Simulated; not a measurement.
# Tm2Si4Ru4, r2SCAN: a self-consistent calculation at fixed positions

Program: an electronic-structure code (development build), plane waves with its own PAW datasets. The cell is a slab in vacuum. It was generated, and needn't be a real material.

## Input

Lengths are in Å, energies in eV and positions fractional. Keys for the starting density, mixing and convergence are left out.

```yaml
crystal:
  lattice:
    - [4.099295, 0.0, 0.0]
    - [-2.145958, 5.112196, 0.0]
    - [0.0, 0.0, 23.4229584]
  atoms:
    - { symbol: Tm, position: [0.050951, 0.1472, 0.41647669] }
    - { symbol: Tm, position: [0.249232, 0.428277, 0.57948133] }
    - { symbol: Si, position: [0.389678, 0.791526, 0.36289182] }
    - { symbol: Si, position: [0.544114, 0.094088, 0.51600826] }
    - { symbol: Si, position: [0.743947, 0.509105, 0.47512019] }
    - { symbol: Si, position: [0.942783, 0.834258, 0.63710818] }
    - { symbol: Ru, position: [0.875317, 0.623778, 0.37707086] }
    - { symbol: Ru, position: [0.968469, 0.917815, 0.53481998] }
    - { symbol: Ru, position: [0.367864, 0.743433, 0.4592873] }
    - { symbol: Ru, position: [0.527529, 0.065026, 0.61607378] }
kpoints:
  mp_grid: { grid: [5, 4, 1], shift: [0.0, 0.5, 0.0] }
magnetization:
  spin_polarized: false
scf:
  occupations: { method: fermi_dirac, width: 0.0572 }
  lower_state_search: standard
hamiltonian:
  pseudopotentials: { kind: paw }
  xc: r2scan
efield:
  axis: 3
  dipole_correction: true
basis:
  ecutwfc: 500
```

## Result

- Free energy: -51963.6680 eV per cell, -5196.3668 eV per atom (its zero depends on the PAW datasets)
- Energy extrapolated to zero smearing: -51963.5091 eV per cell
- Valence electrons: 126
- k-points at the start of the run: 10
- Spin: not polarised

Electrons near each atom are the smooth valence density's integral over a sphere (radii in Å: Tm 1.40, Si 1.40, Ru 1.40). The spheres may overlap, only waves up to 11 Å⁻¹ are summed, and the values aren't ionic charges.

| Atom | Electrons |
|---|---|
| Tm 1 | 20.89 |
| Tm 2 | 20.89 |
| Si 3 | 4.37 |
| Si 4 | 4.51 |
| Si 5 | 3.95 |
| Si 6 | 3.44 |
| Ru 7 | 15.59 |
| Ru 8 | 15.60 |
| Ru 9 | 15.71 |
| Ru 10 | 15.32 |

Long-wave Fourier components of the smooth valence density, as the integral over the cell of the density times exp(-iG·r), in electrons:

| h k l | d, Å | Re | Im |
|---|---|---|---|
| 0 0 1 | 23.423 | -107 | -1.79 |
| 0 0 2 | 11.711 | 58.7 | 2.10 |
| 0 0 3 | 7.808 | -5.88 | -0.62 |
| 0 0 4 | 5.856 | -30.3 | -1.56 |
| 0 1 0 | 5.112 | 9.57 | 3.29 |
| 0 1 1 | 4.995 | -0.11 | 1.30 |
| 0 1 -1 | 4.995 | -17.3 | -6.85 |
| 0 1 2 | 4.685 | -5.50 | -0.53 |
| 0 1 -2 | 4.685 | 18.8 | 5.91 |
| 0 0 5 | 4.685 | 41.5 | 2.91 |
| 0 1 3 | 4.277 | 4.40 | -8.96 |
| 0 1 -3 | 4.277 | -13.9 | -2.38 |
| 0 0 6 | 3.904 | -33.1 | -2.59 |
| 0 1 4 | 3.851 | 1.61 | 23.3 |

This state isn't known to be the ground state. Spin polarisation was switched off, and a magnetic state may lie much lower.
